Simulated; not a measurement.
# GaLa2, a composed functional: a self-consistent calculation at fixed positions

Program: an electronic-structure code (development build), plane waves with its own PAW datasets. The cell is a known structure type with other elements put in, at an estimated volume. It was generated, and needn't be a real material.

## Input

Lengths are in Å, energies in eV and positions fractional. Keys for the starting density, mixing and convergence are left out.

```yaml
crystal:
  lattice:
    - [2.032252, 3.51996, 0.0]
    - [-2.032252, 3.51996, 0.0]
    - [0.0, -2.34664, 6.714298]
  atoms:
    - { symbol: Ga, position: [0.0, 0.0, 0.0] }
    - { symbol: La, position: [0.25793, 0.25793, 0.77379] }
    - { symbol: La, position: [0.74207, 0.74207, 0.22621] }
kpoints:
  mp_grid: { grid: [3, 3, 2], shift: [0, 0, 0] }
magnetization:
  spin_polarized: false
scf:
  occupations: { method: fermi_dirac }
hamiltonian:
  pseudopotentials: { kind: paw }
  xc: { exchange: pbe, correlation: pbe, exx: { coeff: 0.379 } }
basis:
  ecutwfc: 420
```

## Result

The hybrid ran on the mesh above. Its free energy and density were then corrected to a 5×5×3 mesh, by adding the change that a PBE run showed between the two meshes.

- Free energy: -16293.3923 eV per cell, -5431.1308 eV per atom (its zero depends on the PAW datasets)
- Valence electrons: 35
- k-points at the start of the run: 8
- Spin: not polarised

Electrons near each atom are the smooth valence density's integral over a sphere (radii in Å: Ga 1.40, La 1.40). The spheres may overlap, only waves up to 11 Å⁻¹ are summed, and the values aren't ionic charges.

| Atom | Electrons |
|---|---|
| Ga 1 | 12.59 |
| La 2 | 8.25 |
| La 3 | 8.25 |

Long-wave Fourier components of the smooth valence density, as its integral over the cell times exp(-iG·r), in electrons:

| h k l | d, Å | Re | Im |
|---|---|---|---|
| 0 0 1 | 6.714 | 14.8 | 0.00 |
| 0 1 0 | 3.467 | 9.46 | 0.00 |
| 1 1 -1 | 3.467 | 9.51 | 0.00 |
| 1 0 0 | 3.467 | 9.46 | 0.00 |
| 0 0 2 | 3.357 | 0.83 | 0.00 |
| 1 1 0 | 3.323 | 0.43 | 0.00 |
| 0 1 -1 | 3.323 | 0.43 | 0.00 |
| 1 0 -1 | 3.323 | 0.43 | 0.00 |
| 0 1 1 | 2.885 | 16.2 | 0.00 |
| 1 0 1 | 2.885 | 16.2 | 0.00 |
| 1 1 -2 | 2.885 | 16.1 | 0.00 |
| 1 1 1 | 2.651 | 6.93 | 0.00 |
| 0 1 -2 | 2.651 | 6.88 | 0.00 |
| 1 0 -2 | 2.651 | 6.88 | 0.00 |

This state isn't known to be the ground state.
